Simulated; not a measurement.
# Rh4Ho2, PBE +U: a self-consistent calculation at fixed positions

Program: an electronic-structure code (development build), plane waves with its own PAW datasets. The cell matches entry 1522391 of the Crystallography Open Database, at 0.999 times its volume per atom.

## Input

Lengths are in Å, energies in eV and positions fractional. Keys for the starting density, mixing and convergence are left out.

```yaml
crystal:
  lattice:
    - [0.0, 3.71147631, 3.71147631]
    - [3.71147631, 0.0, 3.71147631]
    - [3.71147631, 3.71147631, 0.0]
  atoms:
    - { symbol: Rh, position: [0.625, 0.625, 0.625], spin: 1.0 }
    - { symbol: Rh, position: [0.125, 0.625, 0.625], spin: 1.0 }
    - { symbol: Rh, position: [0.625, 0.625, 0.125], spin: 1.0 }
    - { symbol: Rh, position: [0.625, 0.125, 0.625], spin: 1.0 }
    - { symbol: Ho, position: [0.0, 0.0, 0.0], spin: 4.0 }
    - { symbol: Ho, position: [0.25, 0.25, 0.25], spin: 4.0 }
kpoints:
  mp_grid: { grid: [4, 4, 4], shift: [0.0, 0.0, 0.0] }
magnetization:
  spin_polarized: true
scf:
  occupations: { method: cold, width: 0.0171 }
hamiltonian:
  pseudopotentials: { kind: paw }
  xc: pbe
  hubbard:
    projectors: all-electron-ortho-atomic
    sites:
      - { species: Ho, l: f, u_eff: 5.47 }
      - { species: Rh, l: d, u_eff: 3.89 }
basis:
  ecutwfc: 420
```

## Result

- Free energy: -48242.2762 eV per cell, -8040.3794 eV per atom (its zero depends on the PAW datasets)
- Energy extrapolated to zero smearing: -48242.2763 eV per cell
- Valence electrons: 110
- k-points at the start of the run: 36 (the crystal's symmetry wasn't imposed)
- Spin: collinear
- Total spin moment of the cell: about 8.4 μB

Electrons near each atom are the smooth valence density's integral over a sphere (radii in Å: Rh 1.40, Ho 1.40). The spheres may overlap, only waves up to 11 Å⁻¹ are summed, and the values aren't ionic charges. The spin moments are the program's own, from other spheres that don't overlap.

| Atom | Electrons | Spin moment, μB |
|---|---|---|
| Rh 1 | 16.55 | 0.05 |
| Rh 2 | 16.55 | 0.03 |
| Rh 3 | 16.55 | 0.05 |
| Rh 4 | 16.55 | 0.03 |
| Ho 5 | 18.84 | 4.04 |
| Ho 6 | 18.84 | 4.04 |

Long-wave Fourier components of the smooth valence density, as its integral over the cell times exp(-iG·r), in electrons:

| h k l | d, Å | Re | Im |
|---|---|---|---|
| 0 0 1 | 4.286 | -2.76 | 2.76 |
| 0 1 0 | 4.286 | -2.76 | 2.76 |
| 1 0 0 | 4.286 | -2.76 | 2.76 |
| 1 1 1 | 4.286 | -2.76 | -2.76 |
| 0 1 -1 | 2.624 | 24.0 | 0.00 |
| 1 0 -1 | 2.624 | 24.0 | 0.00 |
| 1 1 2 | 2.624 | 24.0 | 0.00 |
| 1 2 1 | 2.624 | 24.0 | 0.00 |
| 1 -1 0 | 2.624 | 24.0 | 0.00 |
| 2 1 1 | 2.624 | 24.0 | 0.00 |
| 0 1 2 | 2.238 | 21.6 | 21.6 |
| 0 2 1 | 2.238 | 21.6 | 21.6 |
| 1 0 2 | 2.238 | 21.6 | 21.6 |
| 1 1 -1 | 2.238 | 21.6 | -21.6 |

This state isn't known to be the ground state. An open f shell has many self-consistent states, and a run often ends in a higher one.
